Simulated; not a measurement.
# CoN6C6H3, LDA: a self-consistent calculation at fixed positions

Program: an electronic-structure code (development build), plane waves with its own PAW datasets. The cell is strained, with displaced atoms. It was generated, and needn't be a real material.

## Input

Lengths are in Å, energies in eV and positions fractional. Keys for the starting density, mixing and convergence are left out.

```yaml
crystal:
  lattice:
    - [6.196662, -0.076449, -0.001837]
    - [-3.164538, 5.475444, 0.01997]
    - [-0.001638, 0.019621, 5.651149]
  atoms:
    - { symbol: Co, position: [0.986086, 0.000221, 0.99337], spin: 3.0 }
    - { symbol: "N", position: [0.348259, 0.984391, 0.33503] }
    - { symbol: "N", position: [0.988394, 0.368395, 0.329995] }
    - { symbol: "N", position: [0.622672, 0.629661, 0.314841] }
    - { symbol: "N", position: [0.995936, 0.61127, 0.693684] }
    - { symbol: "N", position: [0.62311, 0.002782, 0.700168] }
    - { symbol: "N", position: [0.376304, 0.371734, 0.681004] }
    - { symbol: C, position: [0.26567, 0.020024, 0.195809] }
    - { symbol: C, position: [0.995181, 0.21301, 0.212564] }
    - { symbol: C, position: [0.765734, 0.76143, 0.206979] }
    - { symbol: C, position: [0.007883, 0.766962, 0.799979] }
    - { symbol: C, position: [0.74905, 0.985031, 0.802946] }
    - { symbol: C, position: [0.216864, 0.223857, 0.797931] }
    - { symbol: H, position: [0.508937, 0.996507, 0.49196] }
    - { symbol: H, position: [0.999661, 0.497112, 0.514807] }
    - { symbol: H, position: [0.500915, 0.501665, 0.502996] }
kpoints:
  mp_grid: { grid: [4, 4, 3], shift: [0.5, 0.0, 0.5] }
magnetization:
  spin_polarized: true
scf:
  occupations: { method: gaussian, width: 0.1114 }
hamiltonian:
  pseudopotentials: { kind: paw }
  xc: lda
basis:
  ecutwfc: 420
```

## Result

- Free energy: -8800.4198 eV per cell, -550.0262 eV per atom (its zero depends on the PAW datasets)
- Energy extrapolated to zero smearing: -8800.4198 eV per cell
- Valence electrons: 74
- k-points at the start of the run: 24
- Spin: collinear, with every site's spin moment under 0.01 μB

Electrons near each atom are the smooth valence density's integral over a sphere (radii in Å: Co 1.39, N 1.02, C 1.06, H 0.66). The spheres may overlap, only waves up to 11 Å⁻¹ are summed, and the values aren't ionic charges.

| Atom | Electrons |
|---|---|
| Co 1 | 18.71 |
| N 2 | 5.73 |
| N 3 | 5.26 |
| N 4 | 5.68 |
| N 5 | 5.48 |
| N 6 | 5.73 |
| N 7 | 5.40 |
| C 8 | 5.13 |
| C 9 | 4.49 |
| C 10 | 5.14 |
| C 11 | 4.74 |
| C 12 | 5.31 |
| C 13 | 4.72 |
| H 14 | 0.62 |
| H 15 | 0.70 |
| H 16 | 0.68 |

Long-wave Fourier components of the smooth valence density, as the integral over the cell of the density times exp(-iG·r), in electrons:

| h k l | d, Å | Re | Im |
|---|---|---|---|
| 0 0 1 | 5.651 | 8.02 | 1.26 |
| 1 -1 0 | 5.440 | 18.5 | 1.31 |
| 0 1 0 | 5.436 | 19.3 | -0.04 |
| 1 0 0 | 5.327 | 18.4 | 1.32 |
| 0 1 1 | 3.931 | 18.6 | 0.85 |
| 1 -1 -1 | 3.927 | 18.2 | 1.77 |
| 1 -1 1 | 3.912 | 17.6 | 0.71 |
| 0 1 -1 | 3.904 | 18.1 | 0.16 |
| 1 0 1 | 3.882 | 17.3 | 2.48 |
| 1 0 -1 | 3.870 | 17.4 | 1.11 |
| 1 -2 0 | 3.162 | -0.24 | 1.58 |
| 2 -1 0 | 3.098 | -2.30 | 2.27 |
| 1 1 0 | 3.095 | -1.08 | -0.33 |
| 0 0 2 | 2.825 | -9.40 | 2.74 |

This state isn't known to be the ground state.
